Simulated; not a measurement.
# IrO3Ca, PBE +U: a self-consistent calculation at fixed positions

Program: an electronic-structure code (development build), plane waves with its own PAW datasets. The cell is a known structure type with other elements put in, at an estimated volume. It was generated, and needn't be a real material.

## Input

Lengths are in Å, energies in eV and positions fractional. Keys for the starting density, mixing and convergence are left out.

```yaml
crystal:
  lattice:
    - [3.95919697, 0.0, 0.0]
    - [0.0, 3.95919697, 0.0]
    - [0.0, 0.0, 3.95919697]
  atoms:
    - { symbol: Ir, position: [0.0, 0.0, 0.0], spin: 1.0 }
    - { symbol: O, position: [0.5, 0.0, 0.0] }
    - { symbol: O, position: [0.0, 0.5, 0.0] }
    - { symbol: O, position: [0.0, 0.0, 0.5] }
    - { symbol: Ca, position: [0.5, 0.5, 0.5] }
kpoints:
  mp_grid: { grid: [5, 5, 5], shift: [0.5, 0.5, 0.5] }
magnetization:
  spin_polarized: true
scf:
  occupations: { method: fermi_dirac, width: 0.0446 }
hamiltonian:
  pseudopotentials: { kind: paw }
  xc: pbe
  hubbard:
    sites: [{ species: Ir, l: d, u_eff: 3.87 }]
    projectors: all-electron-ortho-atomic
basis:
  ecutwfc: 420
```

## Result

- Free energy: -15451.1969 eV per cell, -3090.2394 eV per atom (its zero depends on the PAW datasets)
- Energy extrapolated to zero smearing: -15451.1904 eV per cell
- Valence electrons: 45
- k-points at the start of the run: 10
- Spin: collinear
- Total spin moment of the cell: about 1.0 μB

Electrons near each atom are the smooth valence density's integral over a sphere (radii in Å: Ir 1.40, O 0.95, Ca 1.40). The spheres may overlap, only waves up to 11 Å⁻¹ are summed, and the values aren't ionic charges. The spin moments are the program's own, from other spheres that don't overlap.

| Atom | Electrons | Spin moment, μB |
|---|---|---|
| Ir 1 | 16.60 | 0.39 |
| O 2 | 5.73 | 0.13 |
| O 3 | 5.73 | 0.13 |
| O 4 | 5.73 | 0.13 |
| Ca 5 | 8.29 | 0.01 |

Eigenvalues of the Hubbard occupation matrices (spin up; spin down):

- Ir 1 5d: 0.40 0.40 0.99 0.99 0.99; 0.39 0.39 0.84 0.84 0.84

Long-wave Fourier components of the smooth valence density, as the integral over the cell of the density times exp(-iG·r), in electrons:

| h k l | d, Å | Re | Im |
|---|---|---|---|
| 0 0 1 | 3.959 | 10.4 | 0.00 |
| 0 1 0 | 3.959 | 10.4 | 0.00 |
| 1 0 0 | 3.959 | 10.4 | 0.00 |
| 0 1 1 | 2.800 | 10.1 | 0.00 |
| 0 1 -1 | 2.800 | 10.1 | 0.00 |
| 1 0 1 | 2.800 | 10.1 | 0.00 |
| 1 0 -1 | 2.800 | 10.1 | 0.00 |
| 1 1 0 | 2.800 | 10.1 | 0.00 |
| 1 -1 0 | 2.800 | 10.1 | 0.00 |
| 1 1 1 | 2.286 | -7.80 | 0.00 |
| 1 1 -1 | 2.286 | -7.80 | 0.00 |
| 1 -1 1 | 2.286 | -7.80 | 0.00 |
| 1 -1 -1 | 2.286 | -7.80 | 0.00 |
| 0 0 2 | 1.980 | 17.9 | 0.00 |

This state isn't known to be the ground state.
